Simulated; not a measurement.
# P7Co4Sb, a composed functional: a self-consistent calculation at fixed positions

Program: an electronic-structure code (development build), plane waves with its own PAW datasets. The cell is a crystal's, with a point defect. It was generated, and needn't be a real material.

## Input

Lengths are in Å, energies in eV and positions fractional. Keys for the starting density, mixing and convergence are left out.

```yaml
crystal:
  lattice:
    - [5.690594, -0.002537, -0.063873]
    - [-0.002536, 5.620054, 0.077874]
    - [-2.4645, 0.072645, 5.143028]
  atoms:
    - { symbol: P, position: [0.337859, 0.375883, 0.178148] }
    - { symbol: P, position: [0.678021, 0.883597, 0.331123] }
    - { symbol: P, position: [0.677248, 0.635922, 0.834141] }
    - { symbol: P, position: [0.361636, 0.149465, 0.697203] }
    - { symbol: Co, position: [0.257506, 0.982502, 0.283096] }
    - { symbol: Co, position: [0.727376, 0.497521, 0.195964] }
    - { symbol: Co, position: [0.737719, 0.0017, 0.717423] }
    - { symbol: Co, position: [0.252772, 0.486163, 0.77639] }
    - { symbol: Sb, position: [0.160735, 0.642508, 0.368918] }
    - { symbol: P, position: [0.845456, 0.118043, 0.133046] }
    - { symbol: P, position: [0.832827, 0.378528, 0.61212] }
    - { symbol: P, position: [0.163577, 0.875772, 0.867374] }
kpoints:
  mp_grid: { grid: [4, 3, 4], shift: [0.5, 0.5, 0.5] }
magnetization:
  spin_polarized: false
scf:
  occupations: { method: gaussian, width: 0.0905 }
  lower_state_search: "off"
hamiltonian:
  pseudopotentials: { kind: paw }
  xc: { exchange: pbe, correlation: pbe }
total_charge: -1
basis:
  ecutwfc: 420
```

## Result

- Free energy: -32268.1083 eV per cell, -2689.0090 eV per atom (its zero depends on the PAW datasets)
- Energy extrapolated to zero smearing: -32268.0997 eV per cell
- Valence electrons: 119
- k-points at the start of the run: 24
- Spin: not polarised

Electrons near each atom are the smooth valence density's integral over a sphere (radii in Å: P 1.39, Co 1.39, Sb 1.40). The spheres may overlap, only waves up to 11 Å⁻¹ are summed, and the values aren't ionic charges.

| Atom | Electrons |
|---|---|
| P 1 | 4.96 |
| P 2 | 4.91 |
| P 3 | 4.99 |
| P 4 | 4.93 |
| Co 5 | 17.74 |
| Co 6 | 17.66 |
| Co 7 | 17.58 |
| Co 8 | 17.72 |
| Sb 9 | 13.91 |
| P 10 | 4.93 |
| P 11 | 4.83 |
| P 12 | 4.76 |

Long-wave Fourier components of the smooth valence density, as its integral over the cell times exp(-iG·r), in electrons:

| h k l | d, Å | Re | Im |
|---|---|---|---|
| 0 1 0 | 5.618 | -5.32 | 6.95 |
| 0 0 1 | 5.114 | -4.42 | -5.88 |
| 1 0 0 | 5.104 | 0.53 | -6.98 |
| 1 0 -1 | 4.837 | 2.12 | 9.52 |
| 0 1 1 | 3.835 | -0.04 | -1.68 |
| 1 1 0 | 3.799 | 3.71 | 8.74 |
| 1 -1 0 | 3.757 | -7.69 | 0.59 |
| 0 1 -1 | 3.730 | -14.7 | -7.64 |
| 1 -1 -1 | 3.694 | 54.5 | -9.32 |
| 1 1 -1 | 3.638 | 41.4 | -0.09 |
| 1 0 1 | 3.008 | -7.83 | 3.79 |
| 1 0 -2 | 2.845 | -23.9 | -1.66 |
| 2 0 -1 | 2.840 | 6.29 | 1.77 |
| 0 2 0 | 2.809 | 46.3 | -1.61 |

This state isn't known to be the ground state.
